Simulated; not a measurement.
# Cr8Te8, PBE: a self-consistent calculation at fixed positions

Program: an electronic-structure code (development build), plane waves with its own PAW datasets. The cell is a known structure type with other elements put in, then strained and with its atoms displaced. It was generated, and needn't be a real material.

## Input

Lengths are in Å, energies in eV and positions fractional. Keys for the starting density, mixing and convergence are left out.

```yaml
crystal:
  lattice:
    - [6.946554, 0.084794, 0.065023]
    - [0.09317, 8.519029, 0.048549]
    - [-1.67649, -1.531893, 6.305571]
  atoms:
    - { symbol: Cr, position: [0.692424, 0.069422, 0.707681] }
    - { symbol: Cr, position: [0.310874, 0.932359, 0.30197] }
    - { symbol: Cr, position: [0.846311, 0.186083, 0.309702] }
    - { symbol: Cr, position: [0.152847, 0.833736, 0.691957] }
    - { symbol: Cr, position: [0.309515, 0.561717, 0.279354] }
    - { symbol: Cr, position: [0.675873, 0.441745, 0.70948] }
    - { symbol: Cr, position: [0.175903, 0.459914, 0.719906] }
    - { symbol: Cr, position: [0.810841, 0.536822, 0.287115] }
    - { symbol: Te, position: [0.005606, 0.191654, 0.998506] }
    - { symbol: Te, position: [0.996984, 0.80684, 0.996322] }
    - { symbol: Te, position: [0.316486, 0.286369, 0.258577] }
    - { symbol: Te, position: [0.681728, 0.71136, 0.73648] }
    - { symbol: Te, position: [0.475439, 0.201093, 0.999415] }
    - { symbol: Te, position: [0.531919, 0.800978, 0.997353] }
    - { symbol: Te, position: [0.184804, 0.184911, 0.728639] }
    - { symbol: Te, position: [0.82142, 0.807618, 0.266814] }
kpoints:
  mp_grid: { grid: [3, 2, 3], shift: [0.0, 0.5, 0.5] }
magnetization:
  spin_polarized: false
scf:
  occupations: { method: fermi_dirac }
  lower_state_search: "off"
hamiltonian:
  pseudopotentials: { kind: paw }
  xc: pbe
basis:
  ecutwfc: 420
```

## Result

- Free energy: -82815.9822 eV per cell, -5175.9989 eV per atom (its zero depends on the PAW datasets)
- Energy extrapolated to zero smearing: -82815.2516 eV per cell
- Valence electrons: 240
- k-points at the start of the run: 9
- Spin: not polarised

Electrons near each atom are the smooth valence density's integral over a sphere (radii in Å: Cr 1.40, Te 1.40). The spheres may overlap, only waves up to 11 Å⁻¹ are summed, and the values aren't ionic charges.

| Atom | Electrons |
|---|---|
| Cr 1 | 12.95 |
| Cr 2 | 12.90 |
| Cr 3 | 12.92 |
| Cr 4 | 12.93 |
| Cr 5 | 13.02 |
| Cr 6 | 13.09 |
| Cr 7 | 12.98 |
| Cr 8 | 13.00 |
| Te 9 | 14.58 |
| Te 10 | 14.56 |
| Te 11 | 14.75 |
| Te 12 | 14.81 |
| Te 13 | 14.72 |
| Te 14 | 14.74 |
| Te 15 | 14.67 |
| Te 16 | 14.67 |

Long-wave Fourier components of the smooth valence density, as its integral over the cell times exp(-iG·r), in electrons:

| h k l | d, Å | Re | Im |
|---|---|---|---|
| 0 1 0 | 8.295 | 9.20 | -0.66 |
| 1 0 0 | 6.733 | 6.01 | 0.22 |
| 0 0 1 | 6.329 | 22.9 | 0.85 |
| 0 1 -1 | 5.694 | 14.3 | -1.92 |
| 1 -1 0 | 5.316 | 25.9 | -1.99 |
| 1 0 -1 | 5.307 | 0.84 | -0.13 |
| 1 1 0 | 5.143 | -14.5 | -1.62 |
| 1 1 -1 | 4.845 | -15.6 | 2.69 |
| 0 1 1 | 4.557 | 17.4 | 2.13 |
| 1 -1 -1 | 4.171 | 12.2 | 0.10 |
| 0 2 0 | 4.147 | -37.3 | 0.56 |
| 1 0 1 | 4.133 | -5.22 | -0.47 |
| 1 -1 1 | 3.978 | 8.58 | 3.49 |
| 0 2 -1 | 3.899 | -40.1 | -3.16 |

This state isn't known to be the ground state.
